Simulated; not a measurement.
# B4Cr, r2SCAN0: a self-consistent calculation at fixed positions

Program: an electronic-structure code (development build), plane waves with its own PAW datasets. The cell is a known structure type with other elements put in, at an estimated volume. It was generated, and needn't be a real material.

## Input

Lengths are in Å, energies in eV and positions fractional. Keys for the starting density, mixing and convergence are left out.

```yaml
crystal:
  lattice:
    - [1.15053064, 2.66641981, 2.46554642]
    - [1.15053064, -2.66641981, 2.46554642]
    - [1.58345692, 0.0, -2.46554642]
  atoms:
    - { symbol: B, position: [0.5427, 0.8569, 0.2029] }
    - { symbol: B, position: [0.1431, 0.4573, 0.7971] }
    - { symbol: B, position: [0.4573, 0.1431, 0.7971] }
    - { symbol: B, position: [0.8569, 0.5427, 0.2029] }
    - { symbol: Cr, position: [0.0, 0.0, 0.0], spin: 3.0 }
kpoints:
  mp_grid: { grid: [3, 3, 4], shift: [0, 0, 0] }
magnetization:
  spin_polarized: true
scf:
  occupations: { method: cold, width: 0.0571 }
hamiltonian:
  pseudopotentials: { kind: paw }
  xc: r2scan0
basis:
  ecutwfc: 500
```

## Result

The hybrid ran on the mesh above. Its free energy and density were then corrected to a 5×5×7 mesh, by adding the change that an r2SCAN run showed between the two meshes.

- Free energy: -4007.2646 eV per cell, -801.4529 eV per atom (its zero depends on the PAW datasets)
- Valence electrons: 26
- k-points at the start of the run: 14
- Spin: collinear, with every site's spin moment under 0.01 μB

Electrons near each atom are the smooth valence density's integral over a sphere (radii in Å: B 1.15, Cr 1.40). The spheres may overlap, only waves up to 11 Å⁻¹ are summed, and the values aren't ionic charges.

| Atom | Electrons |
|---|---|
| B 1 | 3.51 |
| B 2 | 3.51 |
| B 3 | 3.51 |
| B 4 | 3.51 |
| Cr 5 | 14.97 |

Long-wave Fourier components of the smooth valence density, as its integral over the cell times exp(-iG·r), in electrons:

| h k l | d, Å | Re | Im |
|---|---|---|---|
| 0 1 0 | 3.484 | 9.17 | 0.00 |
| 1 0 0 | 3.484 | 9.17 | 0.00 |
| 1 -1 0 | 2.666 | 6.81 | 0.00 |
| 0 1 -1 | 2.568 | 6.11 | 0.00 |
| 1 0 -1 | 2.568 | 6.11 | 0.00 |
| 0 0 1 | 2.478 | 9.34 | 0.00 |
| 1 1 -1 | 2.466 | 9.45 | 0.00 |
| 1 1 0 | 2.300 | 4.87 | 0.00 |
| 1 -1 1 | 1.815 | 5.59 | 0.00 |
| 1 -1 -1 | 1.815 | 5.59 | 0.00 |
| 0 2 -1 | 1.810 | 5.54 | 0.00 |
| 2 0 -1 | 1.810 | 5.54 | 0.00 |
| 0 2 0 | 1.742 | 5.69 | 0.00 |
| 2 0 0 | 1.742 | 5.69 | 0.00 |

This state isn't known to be the ground state.
